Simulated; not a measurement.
# La2Tl2, a composed functional: a self-consistent calculation at fixed positions

Program: an electronic-structure code (development build), plane waves with its own PAW datasets. The cell is a known structure type with other elements put in, at an estimated volume. It was generated, and needn't be a real material.

## Input

Lengths are in Å, energies in eV and positions fractional. Keys for the starting density, mixing and convergence are left out.

```yaml
crystal:
  lattice:
    - [5.145258, 0.0, 0.0]
    - [0.0, 5.145258, 0.0]
    - [0.0, 0.0, 4.397431]
  atoms:
    - { symbol: La, position: [0.5, 0.5, 0.0] }
    - { symbol: Tl, position: [0.0, 0.5, 0.5] }
    - { symbol: Tl, position: [0.5, 0.0, 0.5] }
    - { symbol: La, position: [0.0, 0.0, 0.0] }
kpoints:
  mp_grid: { grid: [4, 4, 4], shift: [0.0, 0.0, 0.5] }
magnetization:
  spin_polarized: false
scf:
  occupations: { method: fermi_dirac }
  lower_state_search: "off"
hamiltonian:
  pseudopotentials: { kind: paw }
  xc: { exchange: r2scan, correlation: pbesol }
basis:
  ecutwfc: 500
```

## Result

- Free energy: -35497.6260 eV per cell, -8874.4065 eV per atom (its zero depends on the PAW datasets)
- Energy extrapolated to zero smearing: -35497.5699 eV per cell
- Valence electrons: 48
- k-points at the start of the run: 12
- Spin: not polarised

Electrons near each atom are the smooth valence density's integral over a sphere (radii in Å: La 1.40, Tl 1.40). The spheres may overlap, only waves up to 11 Å⁻¹ are summed, and the values aren't ionic charges.

| Atom | Electrons |
|---|---|
| La 1 | 8.24 |
| Tl 2 | 11.44 |
| Tl 3 | 11.44 |
| La 4 | 8.24 |

Long-wave Fourier components of the smooth valence density, as the integral over the cell of the density times exp(-iG·r), in electrons:

| h k l | d, Å | Re | Im |
|---|---|---|---|
| 0 0 1 | 4.397 | -5.99 | 0.00 |
| 1 1 0 | 3.638 | -6.31 | 0.00 |
| 1 -1 0 | 3.638 | -6.31 | 0.00 |
| 1 1 1 | 2.803 | 19.7 | 0.00 |
| 1 1 -1 | 2.803 | 19.7 | 0.00 |
| 1 -1 1 | 2.803 | 19.7 | 0.00 |
| 1 -1 -1 | 2.803 | 19.7 | 0.00 |
| 0 2 0 | 2.573 | 17.4 | 0.00 |
| 2 0 0 | 2.573 | 17.4 | 0.00 |
| 0 2 1 | 2.220 | -4.85 | 0.00 |
| 0 2 -1 | 2.220 | -4.85 | 0.00 |
| 2 0 1 | 2.220 | -4.85 | 0.00 |
| 2 0 -1 | 2.220 | -4.85 | 0.00 |
| 0 0 2 | 2.199 | 12.7 | 0.00 |

This state isn't known to be the ground state.
